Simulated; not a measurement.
# Pt2Cl6, r2SCAN +U: a self-consistent calculation at fixed positions

Program: an electronic-structure code (development build), plane waves with its own PAW datasets. The cell is a known structure type with other elements put in, then strained and with its atoms displaced. It was generated, and needn't be a real material. It carries a charge of -1 e.

## Input

Lengths are in Å, energies in eV and positions fractional. Keys for the starting density, mixing and convergence are left out.

```yaml
crystal:
  lattice:
    - [5.828917, 0.072238, -0.015986]
    - [0.072238, 5.802664, -0.007015]
    - [-0.015986, -0.007015, 5.380956]
  atoms:
    - { symbol: Pt, position: [0.006586, 0.966731, 0.986147] }
    - { symbol: Pt, position: [0.516583, 0.537414, 0.464693] }
    - { symbol: Cl, position: [0.227693, 0.026458, 0.50484] }
    - { symbol: Cl, position: [0.48497, 0.783507, 0.02378] }
    - { symbol: Cl, position: [0.760257, 0.957759, 0.49298] }
    - { symbol: Cl, position: [0.541168, 0.229778, 0.965822] }
    - { symbol: Cl, position: [0.041111, 0.460293, 0.698045] }
    - { symbol: Cl, position: [0.964542, 0.488501, 0.221073] }
kpoints:
  mp_grid: { grid: [3, 3, 4], shift: [0.5, 0.5, 0.5] }
magnetization:
  spin_polarized: false
scf:
  occupations: { method: gaussian, width: 0.2853 }
  lower_state_search: "off"
hamiltonian:
  pseudopotentials: { kind: paw }
  xc: r2scan
  hubbard:
    projectors: all-electron-ortho-atomic
    sites: [{ species: Pt, l: d, u_eff: 2.75 }]
total_charge: -1
basis:
  ecutwfc: 500
```

## Result

- Free energy: -31560.9162 eV per cell, -3945.1145 eV per atom (its zero depends on the PAW datasets)
- Energy extrapolated to zero smearing: -31560.7263 eV per cell
- Valence electrons: 79
- k-points at the start of the run: 18
- Spin: not polarised

Electrons near each atom are the smooth valence density's integral over a sphere (radii in Å: Pt 1.40, Cl 1.28). The spheres may overlap, only waves up to 11 Å⁻¹ are summed, and the values aren't ionic charges.

| Atom | Electrons |
|---|---|
| Pt 1 | 16.49 |
| Pt 2 | 16.48 |
| Cl 3 | 6.07 |
| Cl 4 | 6.07 |
| Cl 5 | 6.07 |
| Cl 6 | 6.07 |
| Cl 7 | 6.06 |
| Cl 8 | 6.06 |

Eigenvalues of the Hubbard occupation matrices (for one spin):

- Pt 1 5d: 0.67 0.95 0.97 0.99 0.99
- Pt 2 5d: 0.63 0.94 0.98 0.99 0.99

Long-wave Fourier components of the smooth valence density, as the integral over the cell of the density times exp(-iG·r), in electrons:

| h k l | d, Å | Re | Im |
|---|---|---|---|
| 1 0 0 | 5.827 | 1.16 | 1.74 |
| 0 1 0 | 5.801 | 1.95 | 5.43 |
| 0 0 1 | 5.381 | -0.65 | -1.92 |
| 1 1 0 | 4.163 | 15.8 | -3.67 |
| 1 -1 0 | 4.061 | 17.2 | 0.05 |
| 1 0 -1 | 3.965 | 13.0 | -4.23 |
| 0 1 -1 | 3.950 | 15.6 | -4.67 |
| 1 0 1 | 3.942 | 18.0 | 2.98 |
| 0 1 1 | 3.940 | 21.4 | 3.65 |
| 1 1 -1 | 3.302 | 5.61 | 6.90 |
| 1 1 1 | 3.284 | -1.04 | 4.33 |
| 1 -1 -1 | 3.245 | -4.35 | -3.71 |
| 1 -1 1 | 3.238 | -4.68 | -6.04 |
| 2 0 0 | 2.914 | 26.2 | -4.78 |

This state isn't known to be the ground state.
